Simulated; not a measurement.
# Si4O8, r2SCAN: a self-consistent calculation at fixed positions

Program: an electronic-structure code (development build), plane waves with its own PAW datasets. The cell matches entry 9006302 of the Crystallography Open Database, at 0.994 times its volume per atom.

## Input

Lengths are in Å, energies in eV and positions fractional. Keys for the starting density, mixing and convergence are left out.

```yaml
crystal:
  lattice:
    - [4.69833688, 0.0, 0.0]
    - [0.0, 5.51661907, 0.0]
    - [-1.5300979, 0.0, 4.75583617]
  atoms:
    - { symbol: Si, position: [0.0, 0.5, 0.0] }
    - { symbol: Si, position: [0.53662, 0.5, 0.53762] }
    - { symbol: Si, position: [0.95079, 0.0, 0.21653] }
    - { symbol: Si, position: [0.54481, 0.0, 0.5583] }
    - { symbol: O, position: [0.30313, 0.0, 0.2568] }
    - { symbol: O, position: [0.46696, 0.74682, 0.68687] }
    - { symbol: O, position: [0.46696, 0.25318, 0.68687] }
    - { symbol: O, position: [0.90747, 0.5, 0.65132] }
    - { symbol: O, position: [0.82996, 0.25443, 0.05792] }
    - { symbol: O, position: [0.82996, 0.74557, 0.05792] }
    - { symbol: O, position: [0.87559, 0.0, 0.51469] }
    - { symbol: O, position: [0.35985, 0.5, 0.19218] }
kpoints:
  mp_grid: { grid: [4, 3, 4], shift: [0.0, 0.5, 0.0] }
magnetization:
  spin_polarized: false
scf:
  occupations: { method: fermi_dirac }
  lower_state_search: "off"
hamiltonian:
  pseudopotentials: { kind: paw }
  xc: r2scan
basis:
  ecutwfc: 500
```

## Result

- Free energy: -7115.3593 eV per cell, -592.9466 eV per atom (its zero depends on the PAW datasets)
- Energy extrapolated to zero smearing: -7115.3593 eV per cell
- Valence electrons: 64
- k-points at the start of the run: 20
- Spin: not polarised

Electrons near each atom are the smooth valence density's integral over a sphere (radii in Å: Si 1.40, O 0.95). The spheres may overlap, only waves up to 11 Å⁻¹ are summed, and the values aren't ionic charges.

| Atom | Electrons |
|---|---|
| Si 1 | 6.72 |
| Si 2 | 6.90 |
| Si 3 | 7.30 |
| Si 4 | 7.48 |
| O 5 | 6.08 |
| O 6 | 6.02 |
| O 7 | 6.02 |
| O 8 | 5.97 |
| O 9 | 6.02 |
| O 10 | 6.02 |
| O 11 | 6.00 |
| O 12 | 5.93 |

Long-wave Fourier components of the smooth valence density, as its integral over the cell times exp(-iG·r), in electrons:

| h k l | d, Å | Re | Im |
|---|---|---|---|
| 0 1 0 | 5.517 | -0.51 | 0.00 |
| 0 0 1 | 4.756 | -2.46 | -0.28 |
| 1 0 0 | 4.473 | -2.16 | 6.16 |
| 1 0 -1 | 3.910 | 11.9 | 6.93 |
| 0 1 1 | 3.602 | -5.32 | -5.27 |
| 0 1 -1 | 3.602 | -5.32 | 5.27 |
| 1 1 0 | 3.474 | 0.93 | 0.00 |
| 1 -1 0 | 3.474 | 0.93 | 0.00 |
| 1 1 -1 | 3.190 | -1.85 | 4.42 |
| 1 -1 -1 | 3.190 | -1.85 | 4.42 |
| 1 0 1 | 2.851 | -1.77 | -1.17 |
| 0 2 0 | 2.758 | 2.30 | 0.00 |
| 1 1 1 | 2.533 | 0.32 | -4.39 |
| 1 -1 1 | 2.533 | 0.32 | -4.39 |

This state isn't known to be the ground state.
